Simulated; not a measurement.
# B2HfIr3, PBEsol: a self-consistent calculation at fixed positions

Program: an electronic-structure code (development build), plane waves with its own PAW datasets. The cell is a known structure type with other elements put in, then strained and with its atoms displaced. It was generated, and needn't be a real material.

## Input

Lengths are in Å, energies in eV and positions fractional. Keys for the starting density, mixing and convergence are left out.

```yaml
crystal:
  lattice:
    - [2.559271, 4.583707, -0.099034]
    - [2.565805, -4.587483, 0.049799]
    - [0.047477, 0.049062, -3.012155]
  atoms:
    - { symbol: B, position: [0.302287, 0.637914, 0.043649] }
    - { symbol: B, position: [0.653073, 0.338985, 0.973888] }
    - { symbol: Hf, position: [0.018573, 0.016325, 0.040305] }
    - { symbol: Ir, position: [0.4915, 0.003007, 0.507039], spin: 1, spin_axis: [0.49345, 0.29978, 0.81648] }
    - { symbol: Ir, position: [0.016841, 0.501983, 0.475643], spin: 1, spin_axis: [-0.76114, 0.31808, 0.56524] }
    - { symbol: Ir, position: [0.530555, 0.524308, 0.509666], spin: 1, spin_axis: [-0.07923, -0.8459, 0.52742] }
kpoints:
  mp_grid: { grid: [4, 4, 6], shift: [0.0, 0.0, 0.5] }
magnetization:
  noncollinear: true
  spin_orbit: false
scf:
  occupations: { method: fermi_dirac, width: 0.0501 }
hamiltonian:
  pseudopotentials: { kind: paw }
  xc: pbesol
basis:
  ecutwfc: 420
```

## Result

- Free energy: -51302.3408 eV per cell, -8550.3901 eV per atom (its zero depends on the PAW datasets)
- Energy extrapolated to zero smearing: -51302.3292 eV per cell
- Valence electrons: 83
- k-points at the start of the run: 96
- Spin: spinor wavefunctions, with every site's spin moment under 0.01 μB

Electrons near each atom are the smooth valence density's integral over a sphere (radii in Å: B 1.15, Hf 1.40, Ir 1.40). The spheres may overlap, only waves up to 11 Å⁻¹ are summed, and the values aren't ionic charges.

| Atom | Electrons |
|---|---|
| B 1 | 3.91 |
| B 2 | 3.58 |
| Hf 3 | 24.06 |
| Ir 4 | 16.68 |
| Ir 5 | 16.97 |
| Ir 6 | 16.74 |

Long-wave Fourier components of the smooth valence density, as its integral over the cell times exp(-iG·r), in electrons:

| h k l | d, Å | Re | Im |
|---|---|---|---|
| 1 -1 0 | 4.584 | 6.27 | -0.68 |
| 0 1 0 | 4.477 | 5.69 | -0.44 |
| 1 0 0 | 4.468 | 6.29 | -2.35 |
| 0 0 1 | 3.010 | -10.4 | -5.03 |
| 1 -2 0 | 2.627 | 9.28 | -1.10 |
| 2 -1 0 | 2.622 | 9.40 | 3.27 |
| 1 1 0 | 2.562 | 8.25 | -4.97 |
| 1 -1 1 | 2.555 | 22.6 | -2.47 |
| 1 0 1 | 2.542 | 20.9 | -8.08 |
| 0 1 1 | 2.505 | 21.2 | -5.31 |
| 0 1 -1 | 2.491 | 21.2 | -0.24 |
| 1 -1 -1 | 2.479 | 20.9 | 2.16 |
| 1 0 -1 | 2.454 | 22.3 | 3.74 |
| 2 -2 0 | 2.292 | 34.3 | -1.47 |

This state isn't known to be the ground state.
